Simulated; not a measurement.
# BrI2OLi6, PBE with spin-orbit coupling: a self-consistent calculation at fixed positions

Program: an electronic-structure code (development build), plane waves with its own PAW datasets. The cell is a known structure type with other elements put in, at an estimated volume. It was generated, and needn't be a real material.

## Input

Lengths are in Å, energies in eV and positions fractional. Keys for the starting density, mixing and convergence are left out.

```yaml
crystal:
  lattice:
    - [0.0, 4.596813, 4.596813]
    - [4.596813, 0.0, 4.596813]
    - [4.596813, 4.596813, 0.0]
  atoms:
    - { symbol: Br, position: [0.0, 0.0, 0.0] }
    - { symbol: I, position: [0.75, 0.75, 0.75] }
    - { symbol: I, position: [0.25, 0.25, 0.25] }
    - { symbol: O, position: [0.5, 0.5, 0.5] }
    - { symbol: Li, position: [0.6834, 0.3166, 0.6834] }
    - { symbol: Li, position: [0.6834, 0.3166, 0.3166] }
    - { symbol: Li, position: [0.3166, 0.6834, 0.3166] }
    - { symbol: Li, position: [0.3166, 0.6834, 0.6834] }
    - { symbol: Li, position: [0.6834, 0.6834, 0.3166] }
    - { symbol: Li, position: [0.3166, 0.3166, 0.6834] }
kpoints:
  mp_grid: { grid: [4, 4, 4], shift: [0.0, 0.0, 0.0] }
magnetization:
  noncollinear: true
  spin_orbit: true
scf:
  occupations: { method: fermi_dirac }
hamiltonian:
  pseudopotentials: { kind: paw_fr }
  xc: pbe
basis:
  ecutwfc: 420
```

## Result

- Free energy: -19618.8455 eV per cell, -1961.8845 eV per atom (its zero depends on the PAW datasets)
- Energy extrapolated to zero smearing: -19618.7954 eV per cell
- Valence electrons: 65
- k-points at the start of the run: 8
- Spin: spinor wavefunctions, with every site's spin moment under 0.01 μB

Electrons near each atom are the smooth valence density's integral over a sphere (radii in Å: Br 1.40, I 1.40, O 0.95, Li 1.40). The spheres may overlap, only waves up to 11 Å⁻¹ are summed, and the values aren't ionic charges.

| Atom | Electrons |
|---|---|
| Br 1 | 6.08 |
| I 2 | 15.10 |
| I 3 | 15.10 |
| O 4 | 5.93 |
| Li 5 | 3.54 |
| Li 6 | 3.54 |
| Li 7 | 3.54 |
| Li 8 | 3.54 |
| Li 9 | 3.54 |
| Li 10 | 3.54 |

Long-wave Fourier components of the smooth valence density, as its integral over the cell times exp(-iG·r), in electrons:

| h k l | d, Å | Re | Im |
|---|---|---|---|
| 0 1 0 | 5.308 | -6.08 | 0.00 |
| 1 0 0 | 5.308 | -6.08 | 0.00 |
| 1 1 1 | 5.308 | -6.08 | 0.00 |
| 0 0 1 | 5.308 | -6.08 | 0.00 |
| 0 1 1 | 4.597 | -10.3 | 0.00 |
| 1 0 1 | 4.597 | -10.3 | 0.00 |
| 1 1 0 | 4.597 | -10.3 | 0.00 |
| 1 -1 0 | 3.250 | 28.6 | 0.00 |
| 1 2 1 | 3.250 | 28.6 | 0.00 |
| 2 1 1 | 3.250 | 28.6 | 0.00 |
| 0 1 -1 | 3.250 | 28.6 | 0.00 |
| 1 0 -1 | 3.250 | 28.6 | 0.00 |
| 1 1 2 | 3.250 | 28.6 | 0.00 |
| 0 2 1 | 2.772 | -1.55 | 0.00 |

This state isn't known to be the ground state.
